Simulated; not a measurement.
# V4F12K4, PBE +U: a self-consistent calculation at fixed positions

Program: an electronic-structure code (development build), plane waves with its own PAW datasets. The cell is strained, with displaced atoms. It was generated, and needn't be a real material.

## Input

Lengths are in Å, energies in eV and positions fractional. Keys for the starting density, mixing and convergence are left out.

```yaml
crystal:
  lattice:
    - [4.150368, 0.038028, -4.186091]
    - [0.058796, 8.543665, -0.01726]
    - [4.146144, 0.020768, 4.181867]
  atoms:
    - { symbol: V, position: [0.002319, 0.250441, 0.504058], spin: -2.0 }
    - { symbol: V, position: [0.996852, 0.753586, 0.498526], spin: -2.0 }
    - { symbol: V, position: [0.496244, 0.249077, 0.990905], spin: -2.0 }
    - { symbol: V, position: [0.497372, 0.74924, 0.006684], spin: 2.0 }
    - { symbol: F, position: [0.257096, 0.242783, 0.248893], spin: 0.0 }
    - { symbol: F, position: [0.250363, 0.748161, 0.248137], spin: 0.0 }
    - { symbol: F, position: [0.756503, 0.248355, 0.740643], spin: 0.0 }
    - { symbol: F, position: [0.756022, 0.751676, 0.75262], spin: 0.0 }
    - { symbol: F, position: [0.25126, 0.255123, 0.75365], spin: 0.0 }
    - { symbol: F, position: [0.256925, 0.744036, 0.751002], spin: 0.0 }
    - { symbol: F, position: [0.749688, 0.248197, 0.2504], spin: 0.0 }
    - { symbol: F, position: [0.747334, 0.749072, 0.247319], spin: 0.0 }
    - { symbol: F, position: [0.99628, 0.005289, 0.494203], spin: 0.0 }
    - { symbol: F, position: [0.996123, 0.506577, 0.511438], spin: 0.0 }
    - { symbol: F, position: [0.507946, 0.996968, 0.001113], spin: 0.0 }
    - { symbol: F, position: [0.505963, 0.503386, 0.012089], spin: 0.0 }
    - { symbol: K, position: [0.995661, 0.993456, 0.994449], spin: 0.0 }
    - { symbol: K, position: [0.995386, 0.492068, 0.002167], spin: 0.0 }
    - { symbol: K, position: [0.498454, 0.998126, 0.495748], spin: 0.0 }
    - { symbol: K, position: [0.492467, 0.504497, 0.505892], spin: 0.0 }
kpoints:
  mp_grid: { grid: [3, 2, 3], shift: [0.5, 0.0, 0.5] }
magnetization:
  spin_polarized: true
scf:
  occupations: { method: fermi_dirac }
hamiltonian:
  pseudopotentials: { kind: paw }
  xc: pbe
  hubbard:
    projectors: all-electron-ortho-atomic
    sites: [{ species: V, l: d, u_eff: 3.81 }]
basis:
  ecutwfc: 420
```

## Result

- Free energy: -27516.4743 eV per cell, -1375.8237 eV per atom (its zero depends on the PAW datasets)
- Energy extrapolated to zero smearing: -27516.4743 eV per cell
- Valence electrons: 172
- k-points at the start of the run: 10
- Spin: collinear
- Total spin moment of the cell: about -6.0 μB

Electrons near each atom are the smooth valence density's integral over a sphere (radii in Å: V 1.40, F 0.96, K 1.40). The spheres may overlap, only waves up to 11 Å⁻¹ are summed, and the values aren't ionic charges. The spin moments are the program's own, from other spheres that don't overlap.

| Atom | Electrons | Spin moment, μB |
|---|---|---|
| V 1 | 12.18 | -2.21 |
| V 2 | 12.13 | -2.25 |
| V 3 | 12.13 | -2.19 |
| V 4 | 12.25 | 2.22 |
| F 5 | 6.73 | -0.02 |
| F 6 | 6.74 | 0.00 |
| F 7 | 6.74 | -0.02 |
| F 8 | 6.73 | 0.00 |
| F 9 | 6.76 | -0.03 |
| F 10 | 6.74 | 0.00 |
| F 11 | 6.73 | -0.02 |
| F 12 | 6.75 | 0.00 |
| F 13 | 6.73 | -0.02 |
| F 14 | 6.72 | -0.01 |
| F 15 | 6.72 | 0.00 |
| F 16 | 6.72 | 0.00 |
| K 17 | 7.81 | 0.00 |
| K 18 | 7.81 | 0.00 |
| K 19 | 7.81 | 0.00 |
| K 20 | 7.81 | 0.00 |

Long-wave Fourier components of the smooth valence density, as its integral over the cell times exp(-iG·r), in electrons:

| h k l | d, Å | Re | Im |
|---|---|---|---|
| 0 1 0 | 8.543 | 0.18 | 0.60 |
| 1 0 0 | 5.894 | -0.25 | 0.54 |
| 0 0 1 | 5.888 | 0.12 | 0.23 |
| 1 1 0 | 4.881 | -0.22 | 0.10 |
| 0 1 1 | 4.864 | 1.12 | -0.50 |
| 0 1 -1 | 4.832 | -1.53 | 1.37 |
| 1 -1 0 | 4.823 | 0.61 | 1.37 |
| 0 2 0 | 4.271 | -39.7 | -0.72 |
| 1 0 -1 | 4.184 | -39.4 | -1.37 |
| 1 0 1 | 4.148 | -39.2 | 1.46 |
| 1 1 -1 | 3.764 | 0.38 | 0.17 |
| 1 1 1 | 3.752 | -1.62 | -0.70 |
| 1 -1 -1 | 3.752 | 0.69 | 0.29 |
| 1 -1 1 | 3.711 | -0.31 | -0.38 |

A later search on this cell and these settings reached a state 2.4 meV per atom lower, so the state above isn't the ground state.
